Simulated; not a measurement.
# Mo4Se8Ga, PBEsol: a self-consistent calculation at fixed positions

Program: an electronic-structure code (development build), plane waves with its own PAW datasets. The cell matches entry 4003975 of the Crystallography Open Database, at 1.013 times its volume per atom.

## Input

Lengths are in Å, energies in eV and positions fractional. Keys for the starting density, mixing and convergence are left out.

```yaml
crystal:
  lattice:
    - [-3.62471995, 3.59387798, 5.10459223]
    - [3.62471995, -3.59387798, 5.10459223]
    - [3.62471995, 3.59387798, -5.10459223]
  atoms:
    - { symbol: Mo, position: [0.699, 0.893, 0.806] }
    - { symbol: Mo, position: [0.087, 0.893, 0.194] }
    - { symbol: Mo, position: [0.098, 0.888, 0.79] }
    - { symbol: Mo, position: [0.098, 0.308, 0.21] }
    - { symbol: Se, position: [0.4036, 0.14, 0.2636] }
    - { symbol: Se, position: [0.8764, 0.14, 0.7364] }
    - { symbol: Se, position: [0.863, 0.144, 0.281] }
    - { symbol: Se, position: [0.863, 0.582, 0.719] }
    - { symbol: Se, position: [0.9174, 0.637, 0.2804] }
    - { symbol: Se, position: [0.3566, 0.637, 0.7196] }
    - { symbol: Se, position: [0.369, 0.646, 0.277] }
    - { symbol: Se, position: [0.369, 0.092, 0.723] }
    - { symbol: Ga, position: [0.5, 0.5, 0.0] }
kpoints:
  mp_grid: { grid: [3, 3, 4], shift: [0.0, 0.5, 0.0] }
magnetization:
  spin_polarized: false
scf:
  occupations: { method: fermi_dirac }
  lower_state_search: "off"
hamiltonian:
  pseudopotentials: { kind: paw }
  xc: pbesol
basis:
  ecutwfc: 420
```

## Result

- Free energy: -66734.5886 eV per cell, -5133.4299 eV per atom (its zero depends on the PAW datasets)
- Energy extrapolated to zero smearing: -66734.4888 eV per cell
- Valence electrons: 197
- k-points at the start of the run: 19
- Spin: not polarised

Electrons near each atom are the smooth valence density's integral over a sphere (radii in Å: Mo 1.40, Se 1.40, Ga 1.40). The spheres may overlap, only waves up to 11 Å⁻¹ are summed, and the values aren't ionic charges.

| Atom | Electrons |
|---|---|
| Mo 1 | 12.77 |
| Mo 2 | 12.77 |
| Mo 3 | 12.82 |
| Mo 4 | 12.82 |
| Se 5 | 15.18 |
| Se 6 | 15.18 |
| Se 7 | 15.23 |
| Se 8 | 15.23 |
| Se 9 | 15.14 |
| Se 10 | 15.14 |
| Se 11 | 15.06 |
| Se 12 | 15.06 |
| Ga 13 | 12.16 |

Long-wave Fourier components of the smooth valence density, as its integral over the cell times exp(-iG·r), in electrons:

| h k l | d, Å | Re | Im |
|---|---|---|---|
| 0 1 0 | 5.911 | 11.0 | 10.2 |
| 1 0 -1 | 5.911 | 11.0 | 10.2 |
| 0 1 -1 | 5.877 | 15.3 | -10.0 |
| 1 0 0 | 5.877 | 15.3 | -10.0 |
| 1 1 -1 | 5.105 | 8.17 | 1.12 |
| 0 0 1 | 5.104 | 6.92 | 0.00 |
| 1 -1 0 | 5.104 | 6.92 | 0.00 |
| 1 -1 -1 | 3.625 | 15.2 | 0.00 |
| 1 1 0 | 3.609 | 14.8 | -0.26 |
| 0 2 -1 | 3.609 | 14.8 | -0.26 |
| 1 1 -2 | 3.609 | 14.8 | -0.26 |
| 2 0 -1 | 3.609 | 14.8 | -0.26 |
| 1 -1 1 | 3.594 | 16.3 | 0.00 |
| 0 1 1 | 3.085 | -13.8 | 9.48 |

This state isn't known to be the ground state.
